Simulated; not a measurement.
# In2Cr2O8, r2SCAN: a self-consistent calculation at fixed positions

Program: an electronic-structure code (development build), plane waves with its own PAW datasets. The cell is a known structure type with other elements put in, at an estimated volume. It was generated, and needn't be a real material.

## Input

Lengths are in Å, energies in eV and positions fractional. Keys for the starting density, mixing and convergence are left out.

```yaml
crystal:
  lattice:
    - [-3.532719, 3.532719, 3.096768]
    - [3.532719, -3.532719, 3.096768]
    - [3.532719, 3.532719, -3.096768]
  atoms:
    - { symbol: In, position: [0.0, 0.0, 0.0] }
    - { symbol: In, position: [0.75, 0.25, 0.5] }
    - { symbol: Cr, position: [0.5, 0.5, 0.0] }
    - { symbol: Cr, position: [0.25, 0.75, 0.5] }
    - { symbol: O, position: [0.514, 0.332, 0.182] }
    - { symbol: O, position: [0.082, 0.4, 0.318] }
    - { symbol: O, position: [0.15, 0.332, 0.818] }
    - { symbol: O, position: [0.082, 0.764, 0.682] }
    - { symbol: O, position: [0.236, 0.918, 0.318] }
    - { symbol: O, position: [0.668, 0.486, 0.818] }
    - { symbol: O, position: [0.6, 0.918, 0.682] }
    - { symbol: O, position: [0.668, 0.85, 0.182] }
kpoints:
  mp_grid: { grid: [4, 4, 4], shift: [0.5, 0.5, 0.5] }
magnetization:
  spin_polarized: false
scf:
  occupations: { method: cold, width: 0.0266 }
  lower_state_search: "off"
hamiltonian:
  pseudopotentials: { kind: paw }
  xc: r2scan
basis:
  ecutwfc: 500
```

## Result

- Free energy: -22537.4867 eV per cell, -1878.1239 eV per atom (its zero depends on the PAW datasets)
- Energy extrapolated to zero smearing: -22537.4871 eV per cell
- Valence electrons: 102
- k-points at the start of the run: 11
- Spin: not polarised

Electrons near each atom are the smooth valence density's integral over a sphere (radii in Å: In 1.40, Cr 1.40, O 0.95). The spheres may overlap, only waves up to 11 Å⁻¹ are summed, and the values aren't ionic charges.

| Atom | Electrons |
|---|---|
| In 1 | 11.20 |
| In 2 | 11.20 |
| Cr 3 | 16.74 |
| Cr 4 | 16.74 |
| O 5 | 5.75 |
| O 6 | 5.75 |
| O 7 | 5.75 |
| O 8 | 5.75 |
| O 9 | 5.75 |
| O 10 | 5.75 |
| O 11 | 5.75 |
| O 12 | 5.75 |

Long-wave Fourier components of the smooth valence density, as its integral over the cell times exp(-iG·r), in electrons:

| h k l | d, Å | Re | Im |
|---|---|---|---|
| 0 1 0 | 4.657 | -3.51 | 3.51 |
| 0 1 -1 | 4.657 | -3.51 | -3.51 |
| 1 0 0 | 4.657 | -3.51 | -3.51 |
| 1 0 -1 | 4.657 | -3.51 | 3.51 |
| 1 -1 1 | 3.533 | 43.6 | 0.00 |
| 1 -1 -1 | 3.533 | 43.6 | 0.00 |
| 0 1 1 | 2.815 | -8.67 | -8.67 |
| 0 1 -2 | 2.815 | -8.67 | 8.67 |
| 1 0 1 | 2.815 | -8.67 | 8.67 |
| 1 0 -2 | 2.815 | -8.67 | -8.67 |
| 1 -2 0 | 2.815 | -8.67 | 8.67 |
| 1 -2 1 | 2.815 | -8.67 | -8.67 |
| 2 -1 0 | 2.815 | -8.67 | 8.67 |
| 2 -1 -1 | 2.815 | -8.67 | -8.67 |

This state isn't known to be the ground state.
